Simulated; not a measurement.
# O2LiCr, PBE: a self-consistent calculation at fixed positions

Program: an electronic-structure code (development build), plane waves with its own PAW datasets. The cell is strained, with displaced atoms. It was generated, and needn't be a real material.

## Input

Lengths are in Å, energies in eV and positions fractional. Keys for the starting density, mixing and convergence are left out.

```yaml
crystal:
  lattice:
    - [2.887383, 0.002438, -0.001013]
    - [-1.44158, 2.488367, -0.00159]
    - [-0.003087, -1.663735, 4.781693]
  atoms:
    - { symbol: O, position: [0.233924, 0.500727, 0.738947] }
    - { symbol: O, position: [0.787573, 0.576532, 0.300827] }
    - { symbol: Li, position: [0.014972, 0.068411, 0.976089] }
    - { symbol: Cr, position: [0.456775, 0.905514, 0.469183] }
kpoints:
  mp_grid: { grid: [7, 8, 4], shift: [0.5, 0.5, 0.0] }
magnetization:
  spin_polarized: true
  magnetic_field: -14.87
scf:
  occupations: { method: fermi_dirac }
hamiltonian:
  pseudopotentials: { kind: paw }
  xc: pbe
basis:
  ecutwfc: 420
```

## Result

- Free energy: -4719.1952 eV per cell, -1179.7988 eV per atom (its zero depends on the PAW datasets)
- Energy extrapolated to zero smearing: -4719.1934 eV per cell
- Valence electrons: 29
- k-points at the start of the run: 112
- Spin: collinear
- Total spin moment of the cell: about -3.0 μB

Electrons near each atom are the smooth valence density's integral over a sphere (radii in Å: O 0.95, Li 1.40, Cr 1.40). The spheres may overlap, only waves up to 11 Å⁻¹ are summed, and the values aren't ionic charges. The spin moments are the program's own, from other spheres that don't overlap.

| Atom | Electrons | Spin moment, μB |
|---|---|---|
| O 1 | 5.73 | -0.07 |
| O 2 | 5.93 | -0.07 |
| Li 3 | 3.54 | 0.00 |
| Cr 4 | 14.95 | -2.07 |

Long-wave Fourier components of the smooth valence density, as the integral over the cell of the density times exp(-iG·r), in electrons:

| h k l | d, Å | Re | Im |
|---|---|---|---|
| 0 0 1 | 4.780 | -11.1 | -1.53 |
| 1 0 0 | 2.462 | -4.85 | -2.41 |
| 1 -1 0 | 2.459 | -5.57 | 3.20 |
| 0 1 -1 | 2.454 | -6.37 | -4.04 |
| 0 0 2 | 2.390 | 2.14 | 5.26 |
| 1 0 -1 | 2.361 | 2.01 | -0.22 |
| 1 -1 1 | 2.357 | 1.87 | -0.60 |
| 0 1 0 | 2.351 | 0.93 | 5.43 |
| 1 0 1 | 2.049 | 13.4 | 2.02 |
| 1 -1 -1 | 2.048 | 13.2 | -1.29 |
| 0 1 -2 | 2.046 | 14.0 | 0.42 |
| 1 0 -2 | 1.886 | -3.70 | 0.34 |
| 1 -1 2 | 1.883 | -3.35 | 0.38 |
| 0 1 1 | 1.879 | -0.78 | -5.62 |

This state isn't known to be the ground state.
